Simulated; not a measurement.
# PbTiO3, HSE06: a self-consistent calculation at fixed positions

Program: an electronic-structure code (development build), plane waves with its own PAW datasets. The cell is strained, with displaced atoms. It was generated, and needn't be a real material.

## Input

Lengths are in Å, energies in eV and positions fractional. Keys for the starting density, mixing and convergence are left out.

```yaml
crystal:
  lattice:
    - [4.280842, -0.08735, 0.013319]
    - [-0.08735, 3.905308, 0.05898]
    - [0.013319, 0.05898, 3.960581]
  atoms:
    - { symbol: Pb, position: [0.998802, 0.988763, 0.003546] }
    - { symbol: Ti, position: [0.493836, 0.513175, 0.496365], spin: 1.0 }
    - { symbol: O, position: [0.001112, 0.478476, 0.52255] }
    - { symbol: O, position: [0.504253, 0.013899, 0.513026] }
    - { symbol: O, position: [0.483493, 0.528579, 0.991634] }
kpoints:
  mp_grid: { grid: [3, 3, 3], shift: [0, 0, 0] }
magnetization:
  spin_polarized: true
scf:
  occupations: { method: fermi_dirac }
hamiltonian:
  pseudopotentials: { kind: paw }
  xc: hse06
basis:
  ecutwfc: 420
```

## Result

The hybrid ran on the mesh above. Its free energy and density were then corrected to a 4×5×5 mesh, by adding the change that a PBE run showed between the two meshes.

- Free energy: -16114.2133 eV per cell, -3222.8427 eV per atom (its zero depends on the PAW datasets)
- Valence electrons: 44
- k-points at the start of the run: 14
- Spin: collinear, with every site's spin moment under 0.01 μB

Electrons near each atom are the smooth valence density's integral over a sphere (radii in Å: Pb 1.40, Ti 1.40, O 0.95). The spheres may overlap, only waves up to 11 Å⁻¹ are summed, and the values aren't ionic charges.

| Atom | Electrons |
|---|---|
| Pb 1 | 11.71 |
| Ti 2 | 11.44 |
| O 3 | 5.63 |
| O 4 | 5.72 |
| O 5 | 5.71 |

Long-wave Fourier components of the smooth valence density, as the integral over the cell of the density times exp(-iG·r), in electrons:

| h k l | d, Å | Re | Im |
|---|---|---|---|
| 1 0 0 | 4.278 | -4.29 | -0.72 |
| 0 0 1 | 3.959 | -4.25 | 1.02 |
| 0 1 0 | 3.901 | -4.18 | 1.12 |
| 1 -1 0 | 2.946 | 9.55 | 2.01 |
| 1 0 1 | 2.917 | 9.72 | -0.20 |
| 1 0 -1 | 2.895 | 9.62 | -0.24 |
| 1 1 0 | 2.823 | 9.38 | -0.13 |
| 0 1 1 | 2.822 | 9.39 | 1.18 |
| 0 1 -1 | 2.738 | 8.92 | 2.12 |
| 1 -1 -1 | 2.384 | 11.1 | 0.59 |
| 1 -1 1 | 2.344 | 10.6 | -1.19 |
| 1 1 1 | 2.328 | 10.8 | -0.43 |
| 1 1 -1 | 2.270 | 10.3 | 1.27 |
| 2 0 0 | 2.139 | 19.9 | 0.93 |

This state isn't known to be the ground state. A hybrid can settle in a wrong state on a partly filled d or f shell, so these values are doubtful.
